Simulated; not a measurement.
# Na4Sr2As8, r2SCAN: a self-consistent calculation at fixed positions

Program: an electronic-structure code (development build), plane waves with its own PAW datasets. The cell is a slab in vacuum. It was generated, and needn't be a real material.

## Input

Lengths are in Å, energies in eV and positions fractional. Keys for the starting density, mixing and convergence are left out.

```yaml
crystal:
  lattice:
    - [6.125468, 0.0, 0.0]
    - [0.057335, 6.430925, 0.0]
    - [0.0, 0.0, 24.92124854]
  atoms:
    - { symbol: Na, position: [0.316385, 0.892788, 0.56573212] }
    - { symbol: Na, position: [0.352666, 0.384862, 0.49442672] }
    - { symbol: Na, position: [0.884895, 0.595123, 0.49022649] }
    - { symbol: Na, position: [0.842823, 0.051809, 0.56812904] }
    - { symbol: Sr, position: [0.780852, 0.71927, 0.34153377] }
    - { symbol: Sr, position: [0.250877, 0.197383, 0.34107441] }
    - { symbol: As, position: [0.929691, 0.76782, 0.65308112] }
    - { symbol: As, position: [0.770743, 0.286849, 0.39367547] }
    - { symbol: As, position: [0.228568, 0.693476, 0.4046389] }
    - { symbol: As, position: [0.402943, 0.189365, 0.6589256] }
    - { symbol: As, position: [0.126638, 0.477436, 0.60806733] }
    - { symbol: As, position: [0.561529, 0.939617, 0.45226843] }
    - { symbol: As, position: [0.019615, 0.018339, 0.44968761] }
    - { symbol: As, position: [0.668836, 0.524197, 0.60020615] }
kpoints:
  mp_grid: { grid: [3, 3, 1], shift: [0.5, 0.5, 0.0] }
magnetization:
  spin_polarized: false
scf:
  occupations: { method: gaussian, width: 0.0106 }
  lower_state_search: "off"
hamiltonian:
  pseudopotentials: { kind: paw }
  xc: r2scan
efield:
  axis: 3
  dipole_correction: true
basis:
  ecutwfc: 500
```

## Result

- Free energy: -51982.8273 eV per cell, -3713.0591 eV per atom (its zero depends on the PAW datasets)
- Energy extrapolated to zero smearing: -51982.8267 eV per cell
- Valence electrons: 176
- k-points at the start of the run: 5
- Spin: not polarised

Electrons near each atom are the smooth valence density's integral over a sphere (radii in Å: Na 1.40, Sr 1.40, As 1.40). The spheres may overlap, only waves up to 11 Å⁻¹ are summed, and the values aren't ionic charges.

| Atom | Electrons |
|---|---|
| Na 1 | 8.23 |
| Na 2 | 8.19 |
| Na 3 | 8.25 |
| Na 4 | 8.23 |
| Sr 5 | 7.97 |
| Sr 6 | 7.94 |
| As 7 | 13.85 |
| As 8 | 13.89 |
| As 9 | 13.89 |
| As 10 | 13.61 |
| As 11 | 13.85 |
| As 12 | 13.80 |
| As 13 | 13.90 |
| As 14 | 13.78 |

Long-wave Fourier components of the smooth valence density, as its integral over the cell times exp(-iG·r), in electrons:

| h k l | d, Å | Re | Im |
|---|---|---|---|
| 0 0 1 | 24.921 | -137 | 6.20 |
| 0 0 2 | 12.461 | 50.4 | -4.64 |
| 0 0 3 | 8.307 | 25.8 | -6.78 |
| 0 1 0 | 6.431 | 0.20 | 5.99 |
| 0 0 4 | 6.230 | -52.0 | 21.5 |
| 0 1 1 | 6.227 | -2.48 | -14.8 |
| 0 1 -1 | 6.227 | -0.29 | 2.46 |
| 1 0 0 | 6.125 | 12.2 | 1.75 |
| 1 0 1 | 5.948 | -6.82 | -2.80 |
| 1 0 -1 | 5.948 | -12.3 | -1.34 |
| 0 1 2 | 5.715 | 6.99 | 22.1 |
| 0 1 -2 | 5.715 | 3.73 | -10.2 |
| 1 0 2 | 5.497 | 0.40 | 2.87 |
| 1 0 -2 | 5.497 | 5.77 | 1.46 |

This state isn't known to be the ground state.
